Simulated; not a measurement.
# BaNd2NiO5, PBE: a self-consistent calculation at fixed positions

Program: an electronic-structure code (development build), plane waves with its own PAW datasets. The cell is a slab in vacuum. It was generated, and needn't be a real material.

## Input

Lengths are in Å, energies in eV and positions fractional. Keys for the starting density, mixing and convergence are left out.

```yaml
crystal:
  lattice:
    - [3.821932, 0.0, 0.0]
    - [0.03757, 6.074628, 0.0]
    - [0.0, 0.0, 18.649754]
  atoms:
    - { symbol: Ba, position: [0.434519, 0.577327, 0.278564] }
    - { symbol: Nd, position: [0.437535, 0.061522, 0.131211] }
    - { symbol: Nd, position: [0.864133, 0.560822, 0.087567] }
    - { symbol: Ni, position: [0.861412, 0.104708, 0.277544] }
    - { symbol: O, position: [0.411489, 0.051248, 0.28204] }
    - { symbol: O, position: [0.385096, 0.807672, 0.059144] }
    - { symbol: O, position: [0.467534, 0.336433, 0.058992] }
    - { symbol: O, position: [0.871184, 0.857793, 0.1885] }
    - { symbol: O, position: [0.901546, 0.352264, 0.194662] }
kpoints:
  mp_grid: { grid: [5, 3, 1], shift: [0.0, 0.5, 0.0] }
magnetization:
  spin_polarized: false
scf:
  occupations: { method: fermi_dirac }
  lower_state_search: "off"
hamiltonian:
  pseudopotentials: { kind: paw }
  xc: pbe
basis:
  ecutwfc: 420
```

## Result

- Free energy: -29292.8035 eV per cell, -3254.7559 eV per atom (its zero depends on the PAW datasets)
- Energy extrapolated to zero smearing: -29292.2102 eV per cell
- Valence electrons: 86
- k-points at the start of the run: 8
- Spin: not polarised

Electrons near each atom are the smooth valence density's integral over a sphere (radii in Å: Ba 1.40, Nd 1.40, Ni 1.38, O 0.95). The spheres may overlap, only waves up to 11 Å⁻¹ are summed, and the values aren't ionic charges.

| Atom | Electrons |
|---|---|
| Ba 1 | 7.34 |
| Nd 2 | 11.77 |
| Nd 3 | 11.60 |
| Ni 4 | 17.84 |
| O 5 | 5.60 |
| O 6 | 5.64 |
| O 7 | 5.67 |
| O 8 | 5.56 |
| O 9 | 5.56 |

Long-wave Fourier components of the smooth valence density, as its integral over the cell times exp(-iG·r), in electrons:

| h k l | d, Å | Re | Im |
|---|---|---|---|
| 0 0 1 | 18.650 | 30.4 | -65.6 |
| 0 0 2 | 9.325 | -25.3 | -28.5 |
| 0 0 3 | 6.217 | 0.40 | 2.33 |
| 0 1 0 | 6.075 | 11.6 | -8.40 |
| 0 1 1 | 5.776 | -14.1 | -11.1 |
| 0 1 -1 | 5.776 | 4.69 | 16.7 |
| 0 1 2 | 5.090 | -13.8 | 14.6 |
| 0 1 -2 | 5.090 | -20.2 | 6.80 |
| 0 0 4 | 4.662 | 7.16 | -24.4 |
| 0 1 3 | 4.345 | 9.25 | 12.3 |
| 0 1 -3 | 4.345 | -9.67 | -16.1 |
| 1 0 0 | 3.822 | -2.83 | 12.1 |
| 1 0 1 | 3.744 | 6.02 | -1.71 |
| 1 0 -1 | 3.744 | -18.4 | 2.33 |

This state isn't known to be the ground state.
